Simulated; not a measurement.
# NaRb3H2N8, PBE: a self-consistent calculation at fixed positions

Program: an electronic-structure code (development build), plane waves with its own PAW datasets. The cell is a slab in vacuum. It was generated, and needn't be a real material.

## Input

Lengths are in Å, energies in eV and positions fractional. Keys for the starting density, mixing and convergence are left out.

```yaml
crystal:
  lattice:
    - [5.631625, 0.0, 0.0]
    - [0.020147, 7.236962, 0.0]
    - [0.0, 0.0, 22.73212172]
  atoms:
    - { symbol: Na, position: [0.9556, 0.004886, 0.41337895] }
    - { symbol: Rb, position: [0.953125, 0.501109, 0.41265673] }
    - { symbol: Rb, position: [0.445659, 0.147387, 0.48306682] }
    - { symbol: Rb, position: [0.925572, 0.866628, 0.55431867] }
    - { symbol: H, position: [0.454944, 0.747695, 0.48309749] }
    - { symbol: H, position: [0.934102, 0.271253, 0.55525431] }
    - { symbol: "N", position: [0.442663, 0.541396, 0.48186958] }
    - { symbol: "N", position: [0.926424, 0.463008, 0.55653542] }
    - { symbol: "N", position: [0.654942, 0.82648, 0.45398066] }
    - { symbol: "N", position: [0.224803, 0.831207, 0.45381106] }
    - { symbol: "N", position: [0.429611, 0.832872, 0.5455656] }
    - { symbol: "N", position: [0.706779, 0.18019, 0.58452822] }
    - { symbol: "N", position: [0.938598, 0.183836, 0.49313917] }
    - { symbol: "N", position: [0.143868, 0.178211, 0.58734327] }
kpoints:
  mp_grid: { grid: [3, 3, 1], shift: [0.5, 0.0, 0.0] }
magnetization:
  spin_polarized: false
scf:
  occupations: { method: fermi_dirac }
hamiltonian:
  pseudopotentials: { kind: paw }
  xc: pbe
basis:
  ecutwfc: 420
```

## Result

- Free energy: -14358.9692 eV per cell, -1025.6407 eV per atom (its zero depends on the PAW datasets)
- Energy extrapolated to zero smearing: -14358.6342 eV per cell
- Valence electrons: 78
- k-points at the start of the run: 5
- Spin: not polarised

Electrons near each atom are the smooth valence density's integral over a sphere (radii in Å: Na 1.40, Rb 1.40, H 0.66, N 1.02). The spheres may overlap, only waves up to 11 Å⁻¹ are summed, and the values aren't ionic charges.

| Atom | Electrons |
|---|---|
| Na 1 | 8.52 |
| Rb 2 | 7.46 |
| Rb 3 | 7.58 |
| Rb 4 | 7.57 |
| H 5 | 0.62 |
| H 6 | 0.63 |
| N 7 | 4.23 |
| N 8 | 4.21 |
| N 9 | 4.38 |
| N 10 | 4.34 |
| N 11 | 4.21 |
| N 12 | 4.17 |
| N 13 | 4.37 |
| N 14 | 4.17 |

Long-wave Fourier components of the smooth valence density, as its integral over the cell times exp(-iG·r), in electrons:

| h k l | d, Å | Re | Im |
|---|---|---|---|
| 0 0 1 | 22.732 | -71.7 | -2.09 |
| 0 0 2 | 11.366 | 54.7 | 3.48 |
| 0 0 3 | 7.577 | -32.1 | -3.82 |
| 0 1 0 | 7.237 | 13.9 | -0.78 |
| 0 1 1 | 6.896 | -9.04 | 1.27 |
| 0 1 -1 | 6.896 | -16.6 | -0.78 |
| 0 1 2 | 6.105 | 3.70 | -0.36 |
| 0 1 -2 | 6.105 | 16.2 | 2.44 |
| 0 0 4 | 5.683 | 9.91 | 3.26 |
| 1 0 0 | 5.632 | 13.4 | 5.30 |
| 1 0 1 | 5.466 | -10.7 | -6.72 |
| 1 0 -1 | 5.466 | -10.6 | -2.08 |
| 0 1 3 | 5.234 | 0.73 | -1.41 |
| 0 1 -3 | 5.234 | -12.4 | -3.14 |

This state isn't known to be the ground state.
